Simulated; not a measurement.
# Si2Sb2Sm3Pt2, a composed functional: a self-consistent calculation at fixed positions

Program: an electronic-structure code (development build), plane waves with its own PAW datasets. The cell is a stack of two films. It was generated, and needn't be a real material.

## Input

Lengths are in Å, energies in eV and positions fractional. Keys for the starting density, mixing and convergence are left out.

```yaml
crystal:
  lattice:
    - [6.847034, 0.030071, 0.027341]
    - [0.019578, 4.466126, -0.003638]
    - [0.034625, -0.007077, 8.615669]
  atoms:
    - { symbol: Si, position: [0.312028, 0.90896, 0.118328] }
    - { symbol: Si, position: [0.965054, 0.395591, 0.378639] }
    - { symbol: Sb, position: [0.146735, 0.415061, 0.117039] }
    - { symbol: Sb, position: [0.120418, 0.902321, 0.402725] }
    - { symbol: Sm, position: [0.821404, 0.896597, 0.129556] }
    - { symbol: Sm, position: [0.448921, 0.426225, 0.386587] }
    - { symbol: Sm, position: [0.626974, 0.397056, 0.776848] }
    - { symbol: Pt, position: [0.154968, 0.880497, 0.643157] }
    - { symbol: Pt, position: [0.138085, 0.899556, 0.941512] }
kpoints:
  mp_grid: { grid: [3, 4, 2], shift: [0.0, 0.5, 0.5] }
magnetization:
  spin_polarized: false
scf:
  occupations: { method: fermi_dirac, width: 0.0447 }
  lower_state_search: "off"
hamiltonian:
  pseudopotentials: { kind: paw }
  xc:
    exchange: { pbe: { weight: 1.0, kappa: 0.576, mu: 0.1379 } }
    correlation: pbesol
basis:
  ecutwfc: 420
```

## Result

- Free energy: -63346.2533 eV per cell, -7038.4726 eV per atom (its zero depends on the PAW datasets)
- Energy extrapolated to zero smearing: -63345.7812 eV per cell
- Valence electrons: 122
- k-points at the start of the run: 12
- Spin: not polarised

Electrons near each atom are the smooth valence density's integral over a sphere (radii in Å: Si 1.40, Sb 1.40, Sm 1.40, Pt 1.40). The spheres may overlap, only waves up to 11 Å⁻¹ are summed, and the values aren't ionic charges.

| Atom | Electrons |
|---|---|
| Si 1 | 4.59 |
| Si 2 | 3.42 |
| Sb 3 | 13.48 |
| Sb 4 | 14.06 |
| Sm 5 | 13.79 |
| Sm 6 | 13.70 |
| Sm 7 | 13.55 |
| Pt 8 | 17.33 |
| Pt 9 | 17.49 |

Long-wave Fourier components of the smooth valence density, as its integral over the cell times exp(-iG·r), in electrons:

| h k l | d, Å | Re | Im |
|---|---|---|---|
| 0 0 1 | 8.616 | 5.61 | -8.49 |
| 1 0 0 | 6.847 | 22.6 | -29.9 |
| 1 0 1 | 5.381 | 8.94 | 1.06 |
| 1 0 -1 | 5.339 | 12.6 | 12.7 |
| 0 1 0 | 4.466 | 11.2 | 13.6 |
| 0 0 2 | 4.308 | 2.71 | -1.39 |
| 0 1 -1 | 3.968 | 6.19 | -3.05 |
| 0 1 1 | 3.962 | 1.80 | 5.48 |
| 1 1 0 | 3.756 | 40.6 | 9.49 |
| 1 -1 0 | 3.726 | 17.6 | -32.6 |
| 1 0 2 | 3.659 | 15.5 | -30.7 |
| 1 0 -2 | 3.633 | 9.93 | -1.21 |
| 1 1 1 | 3.447 | 0.80 | 24.6 |
| 1 1 -1 | 3.439 | -31.1 | -17.1 |

This state isn't known to be the ground state.
